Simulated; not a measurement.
# Tb3La3SiGa2, r2SCAN: a self-consistent calculation at fixed positions

Program: an electronic-structure code (development build), plane waves with its own PAW datasets. The cell is a known structure type with other elements put in, at an estimated volume. It was generated, and needn't be a real material.

## Input

Lengths are in Å, energies in eV and positions fractional. Keys for the starting density, mixing and convergence are left out.

```yaml
crystal:
  lattice:
    - [7.61939156, 0.0, 0.0]
    - [-3.80969578, 6.5985891, 0.0]
    - [0.0, 0.0, 4.6588385]
  atoms:
    - { symbol: Tb, position: [0.564, 0.0, 0.5] }
    - { symbol: Tb, position: [0.436, 0.436, 0.5] }
    - { symbol: Tb, position: [0.0, 0.564, 0.5] }
    - { symbol: La, position: [0.244, 0.0, 0.0] }
    - { symbol: La, position: [0.756, 0.756, 0.0] }
    - { symbol: La, position: [0.0, 0.244, 0.0] }
    - { symbol: Si, position: [0.0, 0.0, 0.5] }
    - { symbol: Ga, position: [0.3333, 0.6667, 0.0] }
    - { symbol: Ga, position: [0.6667, 0.3333, 0.0] }
kpoints:
  mp_grid: { grid: [3, 3, 4], shift: [0.0, 0.0, 0.5] }
magnetization:
  spin_polarized: true
scf:
  occupations: { method: fermi_dirac, width: 0.1091 }
hamiltonian:
  pseudopotentials: { kind: paw }
  xc: r2scan
basis:
  ecutwfc: 500
```

## Result

- Free energy: -56888.1420 eV per cell, -6320.9047 eV per atom (its zero depends on the PAW datasets)
- Energy extrapolated to zero smearing: -56887.9690 eV per cell
- Valence electrons: 120
- k-points at the start of the run: 8
- Spin: collinear
- Total spin moment of the cell: about 20.9 μB

Electrons near each atom are the smooth valence density's integral over a sphere (radii in Å: Tb 1.40, La 1.40, Si 1.40, Ga 1.40). The spheres may overlap, only waves up to 11 Å⁻¹ are summed, and the values aren't ionic charges. The spin moments are the program's own, from other spheres that don't overlap.

| Atom | Electrons | Spin moment, μB |
|---|---|---|
| Tb 1 | 16.70 | 6.24 |
| Tb 2 | 16.70 | 6.24 |
| Tb 3 | 16.70 | 6.24 |
| La 4 | 8.44 | 0.15 |
| La 5 | 8.44 | 0.15 |
| La 6 | 8.44 | 0.15 |
| Si 7 | 3.40 | -0.07 |
| Ga 8 | 12.19 | -0.09 |
| Ga 9 | 12.19 | -0.09 |

Long-wave Fourier components of the smooth valence density, as its integral over the cell times exp(-iG·r), in electrons:

| h k l | d, Å | Re | Im |
|---|---|---|---|
| 0 1 0 | 6.599 | -13.5 | 0.00 |
| 1 0 0 | 6.599 | -13.5 | 0.00 |
| 1 -1 0 | 6.599 | -13.5 | 0.00 |
| 0 0 1 | 4.659 | -4.07 | 0.00 |
| 1 1 0 | 3.810 | 2.03 | 9.42 |
| 1 -2 0 | 3.810 | 2.03 | 9.42 |
| 2 -1 0 | 3.810 | 2.03 | -9.42 |
| 0 1 1 | 3.806 | 5.17 | 0.00 |
| 0 1 -1 | 3.806 | 5.17 | 0.00 |
| 1 0 1 | 3.806 | 5.17 | 0.00 |
| 1 0 -1 | 3.806 | 5.17 | 0.00 |
| 1 -1 1 | 3.806 | 5.16 | 0.00 |
| 1 -1 -1 | 3.806 | 5.16 | 0.00 |
| 0 2 0 | 3.299 | 16.6 | 0.00 |

This state isn't known to be the ground state. An open f shell has many self-consistent states, and a run often ends in a higher one.
